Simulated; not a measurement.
# Ba4In2As4, a composed functional: a self-consistent calculation at fixed positions

Program: an electronic-structure code (development build), plane waves with its own PAW datasets. The cell is a known structure type with other elements put in, at an estimated volume. It was generated, and needn't be a real material.

## Input

Lengths are in Å, energies in eV and positions fractional. Keys for the starting density, mixing and convergence are left out.

```yaml
crystal:
  lattice:
    - [7.780385, 0.0, 0.0]
    - [0.0, 7.780385, 0.0]
    - [0.0, 0.0, 4.446147]
  atoms:
    - { symbol: Ba, position: [0.17813, 0.67813, 0.5] }
    - { symbol: Ba, position: [0.32187, 0.17813, 0.5] }
    - { symbol: Ba, position: [0.82187, 0.32187, 0.5] }
    - { symbol: Ba, position: [0.67813, 0.82187, 0.5] }
    - { symbol: In, position: [0.0, 0.0, 0.0] }
    - { symbol: In, position: [0.5, 0.5, 0.0] }
    - { symbol: As, position: [0.37847, 0.87847, 0.0] }
    - { symbol: As, position: [0.12153, 0.37847, 0.0] }
    - { symbol: As, position: [0.62153, 0.12153, 0.0] }
    - { symbol: As, position: [0.87847, 0.62153, 0.0] }
kpoints:
  mp_grid: { grid: [3, 3, 4], shift: [0.5, 0.5, 0.5] }
magnetization:
  spin_polarized: false
scf:
  occupations: { method: gaussian, width: 0.2359 }
  lower_state_search: "off"
hamiltonian:
  pseudopotentials: { kind: paw }
  xc: { exchange: { rpbe: 0.42, rpw86: 0.58 }, correlation: pbe }
basis:
  ecutwfc: 420
```

## Result

- Free energy: -54718.6423 eV per cell, -5471.8642 eV per atom (its zero depends on the PAW datasets)
- Energy extrapolated to zero smearing: -54718.5889 eV per cell
- Valence electrons: 126
- k-points at the start of the run: 6
- Spin: not polarised

Electrons near each atom are the smooth valence density's integral over a sphere (radii in Å: Ba 1.40, In 1.40, As 1.40). The spheres may overlap, only waves up to 11 Å⁻¹ are summed, and the values aren't ionic charges.

| Atom | Electrons |
|---|---|
| Ba 1 | 7.48 |
| Ba 2 | 7.48 |
| Ba 3 | 7.48 |
| Ba 4 | 7.48 |
| In 5 | 11.46 |
| In 6 | 11.46 |
| As 7 | 14.12 |
| As 8 | 14.12 |
| As 9 | 14.12 |
| As 10 | 14.12 |

Long-wave Fourier components of the smooth valence density, as its integral over the cell times exp(-iG·r), in electrons:

| h k l | d, Å | Re | Im |
|---|---|---|---|
| 1 1 0 | 5.502 | -11.2 | 0.00 |
| 1 -1 0 | 5.502 | -11.2 | 0.00 |
| 0 0 1 | 4.446 | 45.5 | 0.00 |
| 0 2 0 | 3.890 | 7.97 | 0.00 |
| 2 0 0 | 3.890 | 7.97 | 0.00 |
| 1 2 0 | 3.479 | 18.4 | 0.00 |
| 1 -2 0 | 3.479 | -18.4 | 0.00 |
| 2 1 0 | 3.479 | -18.4 | 0.00 |
| 2 -1 0 | 3.479 | 18.4 | 0.00 |
| 1 1 1 | 3.458 | -2.77 | 0.00 |
| 1 1 -1 | 3.458 | -2.77 | 0.00 |
| 1 -1 1 | 3.458 | -2.77 | 0.00 |
| 1 -1 -1 | 3.458 | -2.77 | 0.00 |
| 0 2 1 | 2.928 | 24.5 | 0.00 |

This state isn't known to be the ground state.
